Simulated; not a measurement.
# BaYb2NiF5, PBE: a self-consistent calculation at fixed positions

Program: an electronic-structure code (development build), plane waves with its own PAW datasets. The cell is a known structure type with other elements put in, then strained and with its atoms displaced. It was generated, and needn't be a real material.

## Input

Lengths are in Å, energies in eV and positions fractional. Keys for the starting density, mixing and convergence are left out.

```yaml
crystal:
  lattice:
    - [0.119902, 6.009054, 0.139628]
    - [3.81925, 0.078682, -0.006491]
    - [1.979145, 2.908807, -5.649129]
  atoms:
    - { symbol: Ba, position: [0.502992, 0.498299, 0.995206] }
    - { symbol: Yb, position: [0.211653, 0.714933, 0.589121] }
    - { symbol: Yb, position: [0.799824, 0.292609, 0.405971] }
    - { symbol: Ni, position: [0.995237, 0.998889, 0.008258] }
    - { symbol: F, position: [0.391526, 0.160851, 0.686883] }
    - { symbol: F, position: [0.908727, 0.142747, 0.691101] }
    - { symbol: F, position: [0.606578, 0.856868, 0.289425] }
    - { symbol: F, position: [0.083086, 0.849031, 0.297825] }
    - { symbol: F, position: [0.995327, 0.487305, 0.001108] }
kpoints:
  mp_grid: { grid: [4, 5, 3], shift: [0.0, 0.0, 0.5] }
magnetization:
  spin_polarized: false
scf:
  occupations: { method: fermi_dirac }
  lower_state_search: "off"
hamiltonian:
  pseudopotentials: { kind: paw }
  xc: pbe
basis:
  ecutwfc: 420
```

## Result

- Free energy: -43427.8005 eV per cell, -4825.3112 eV per atom (its zero depends on the PAW datasets)
- Energy extrapolated to zero smearing: -43427.7121 eV per cell
- Valence electrons: 111
- k-points at the start of the run: 31
- Spin: not polarised

Electrons near each atom are the smooth valence density's integral over a sphere (radii in Å: Ba 1.40, Yb 1.40, Ni 1.38, F 0.96). The spheres may overlap, only waves up to 11 Å⁻¹ are summed, and the values aren't ionic charges.

| Atom | Electrons |
|---|---|
| Ba 1 | 7.42 |
| Yb 2 | 22.20 |
| Yb 3 | 22.25 |
| Ni 4 | 18.03 |
| F 5 | 6.72 |
| F 6 | 6.73 |
| F 7 | 6.72 |
| F 8 | 6.73 |
| F 9 | 6.80 |

Long-wave Fourier components of the smooth valence density, as its integral over the cell times exp(-iG·r), in electrons:

| h k l | d, Å | Re | Im |
|---|---|---|---|
| 0 0 1 | 5.711 | -13.8 | -1.68 |
| 1 0 0 | 5.418 | 28.3 | 0.63 |
| 1 0 1 | 5.212 | 29.0 | -0.28 |
| 0 1 1 | 3.625 | 6.11 | -0.65 |
| 0 1 0 | 3.615 | 9.61 | -0.41 |
| 1 0 -1 | 3.285 | -11.7 | 3.13 |
| 1 1 1 | 3.281 | -20.9 | 0.90 |
| 1 -1 0 | 3.163 | -19.9 | 0.96 |
| 1 0 2 | 3.149 | -11.2 | -0.89 |
| 2 0 1 | 3.000 | 34.1 | -3.38 |
| 1 1 0 | 2.872 | 38.9 | -0.78 |
| 0 0 2 | 2.856 | 18.0 | -2.70 |
| 1 1 2 | 2.819 | 36.6 | -2.22 |
| 1 -1 -1 | 2.801 | 36.3 | 0.09 |

This state isn't known to be the ground state.
